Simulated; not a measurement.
# NbCrBr6, a composed functional: a self-consistent calculation at fixed positions

Program: an electronic-structure code (development build), plane waves with its own PAW datasets. The cell is a known structure type with other elements put in, then strained and with its atoms displaced. It was generated, and needn't be a real material.

## Input

Lengths are in Å, energies in eV and positions fractional. Keys for the starting density, mixing and convergence are left out.

```yaml
crystal:
  lattice:
    - [0.002012, 7.549653, 0.002519]
    - [7.55089, 0.002012, -0.001873]
    - [3.77788, 3.773911, -5.757572]
  atoms:
    - { symbol: Nb, position: [0.939876, 0.997731, 0.038456] }
    - { symbol: Cr, position: [0.567413, 0.549234, 0.953994] }
    - { symbol: Br, position: [0.205738, 0.229149, 0.002733] }
    - { symbol: Br, position: [0.254583, 0.769803, 0.015852] }
    - { symbol: Br, position: [0.770763, 0.77399, 0.984443] }
    - { symbol: Br, position: [0.777842, 0.290537, 0.966375] }
    - { symbol: Br, position: [0.19202, 0.213643, 0.586435] }
    - { symbol: Br, position: [0.769935, 0.804446, 0.416791] }
kpoints:
  mp_grid: { grid: [3, 3, 3], shift: [0.0, 0.0, 0.5] }
magnetization:
  spin_polarized: false
scf:
  occupations: { method: fermi_dirac }
  lower_state_search: "off"
hamiltonian:
  pseudopotentials: { kind: paw }
  xc: { exchange: slater, correlation: pbe }
basis:
  ecutwfc: 420
```

## Result

- Free energy: -23617.6856 eV per cell, -2952.2107 eV per atom (its zero depends on the PAW datasets)
- Energy extrapolated to zero smearing: -23617.4231 eV per cell
- Valence electrons: 69
- k-points at the start of the run: 14
- Spin: not polarised

Electrons near each atom are the smooth valence density's integral over a sphere (radii in Å: Nb 1.40, Cr 1.40, Br 1.40). The spheres may overlap, only waves up to 11 Å⁻¹ are summed, and the values aren't ionic charges.

| Atom | Electrons |
|---|---|
| Nb 1 | 11.58 |
| Cr 2 | 12.77 |
| Br 3 | 6.06 |
| Br 4 | 5.95 |
| Br 5 | 6.14 |
| Br 6 | 6.10 |
| Br 7 | 6.01 |
| Br 8 | 6.27 |

Long-wave Fourier components of the smooth valence density, as its integral over the cell times exp(-iG·r), in electrons:

| h k l | d, Å | Re | Im |
|---|---|---|---|
| 0 1 1 | 6.316 | 2.97 | -2.26 |
| 1 0 0 | 6.316 | 4.71 | 9.14 |
| 0 1 0 | 6.313 | 3.14 | 3.73 |
| 1 0 1 | 6.312 | 2.39 | 3.71 |
| 0 0 1 | 5.758 | 34.0 | 2.13 |
| 1 1 1 | 5.340 | 31.4 | -6.65 |
| 1 -1 0 | 5.337 | 31.4 | 4.05 |
| 1 -1 -1 | 3.916 | 9.60 | -0.64 |
| 1 1 0 | 3.916 | 8.73 | -7.34 |
| 1 1 2 | 3.915 | 12.0 | -5.40 |
| 1 -1 1 | 3.913 | 12.2 | 1.62 |
| 0 2 1 | 3.775 | 10.6 | -3.87 |
| 2 0 1 | 3.775 | 8.57 | -0.07 |
| 1 0 -1 | 3.423 | -3.02 | 10.3 |

This state isn't known to be the ground state.
